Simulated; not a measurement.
# O6Ti2B2, r2SCAN +U: a self-consistent calculation at fixed positions

Program: an electronic-structure code (development build), plane waves with its own PAW datasets. The cell is a known structure type with other elements put in, at an estimated volume. It was generated, and needn't be a real material.

## Input

Lengths are in Å, energies in eV and positions fractional. Keys for the starting density, mixing and convergence are left out.

```yaml
crystal:
  lattice:
    - [2.346978, 4.06508, 0.0]
    - [-2.346978, 4.06508, 0.0]
    - [-2.346978, 1.355023, 4.913323]
  symmetry: { detect: false, time_reversal: true }
  atoms:
    - { symbol: O, position: [0.9497, 0.5, 0.75] }
    - { symbol: O, position: [0.5503, 0.1997, 0.75] }
    - { symbol: O, position: [0.25, 0.8003, 0.75] }
    - { symbol: O, position: [0.0503, 0.5, 0.25] }
    - { symbol: O, position: [0.4497, 0.8003, 0.25] }
    - { symbol: O, position: [0.75, 0.1997, 0.25] }
    - { symbol: Ti, position: [0.0, 0.0, 0.0], spin: 1.0 }
    - { symbol: Ti, position: [0.5, 0.0, 0.5], spin: 1.0 }
    - { symbol: B, position: [0.25, 0.5, 0.75] }
    - { symbol: B, position: [0.75, 0.5, 0.25] }
kpoints:
  mp_grid: { grid: [5, 5, 4], shift: [0.0, 0.5, 0.0] }
magnetization:
  spin_polarized: true
scf:
  occupations: { method: gaussian, width: 0.0182 }
  lower_state_search: standard
hamiltonian:
  pseudopotentials: { kind: paw }
  xc: r2scan
  hubbard:
    projectors: atomic
    sites: [{ species: Ti, l: d, u: 3.76, j: 0.53 }]
    double_counting: amf
basis:
  ecutwfc: 500
```

## Result

- Free energy: -8747.9100 eV per cell, -874.7910 eV per atom (its zero depends on the PAW datasets)
- Energy extrapolated to zero smearing: -8747.9100 eV per cell
- Valence electrons: 66
- k-points at the start of the run: 51
- Spin: collinear
- Total spin moment of the cell: about 0.0 μB

Electrons near each atom are the smooth valence density's integral over a sphere (radii in Å: O 0.95, Ti 1.40, B 1.15). The spheres may overlap, only waves up to 11 Å⁻¹ are summed, and the values aren't ionic charges. The spin moments are the program's own, from other spheres that don't overlap.

| Atom | Electrons | Spin moment, μB |
|---|---|---|
| O 1 | 5.93 | 0.00 |
| O 2 | 5.93 | 0.00 |
| O 3 | 5.93 | 0.00 |
| O 4 | 5.93 | 0.00 |
| O 5 | 5.93 | 0.00 |
| O 6 | 5.93 | 0.00 |
| Ti 7 | 11.30 | 0.67 |
| Ti 8 | 11.30 | -0.67 |
| B 9 | 4.90 | 0.00 |
| B 10 | 4.90 | 0.00 |

Long-wave Fourier components of the smooth valence density, as its integral over the cell times exp(-iG·r), in electrons:

| h k l | d, Å | Re | Im |
|---|---|---|---|
| 1 0 0 | 3.919 | -0.04 | 0.00 |
| 1 1 0 | 3.919 | 0.04 | 0.00 |
| 0 1 0 | 3.559 | 9.49 | 0.00 |
| 1 0 -1 | 3.559 | 9.57 | 0.00 |
| 1 1 1 | 3.559 | 9.57 | 0.00 |
| 1 1 -1 | 2.730 | 18.5 | 0.00 |
| 0 1 2 | 2.730 | 18.6 | 0.00 |
| 1 0 1 | 2.730 | 18.5 | 0.00 |
| 0 0 2 | 2.457 | -12.7 | 0.00 |
| 1 0 -2 | 2.386 | 0.19 | 0.00 |
| 1 1 2 | 2.386 | -0.19 | 0.00 |
| 1 -1 -1 | 2.347 | 2.23 | 0.00 |
| 1 2 1 | 2.347 | 2.23 | 0.00 |
| 2 1 0 | 2.347 | 2.31 | 0.00 |

This state isn't known to be the ground state.
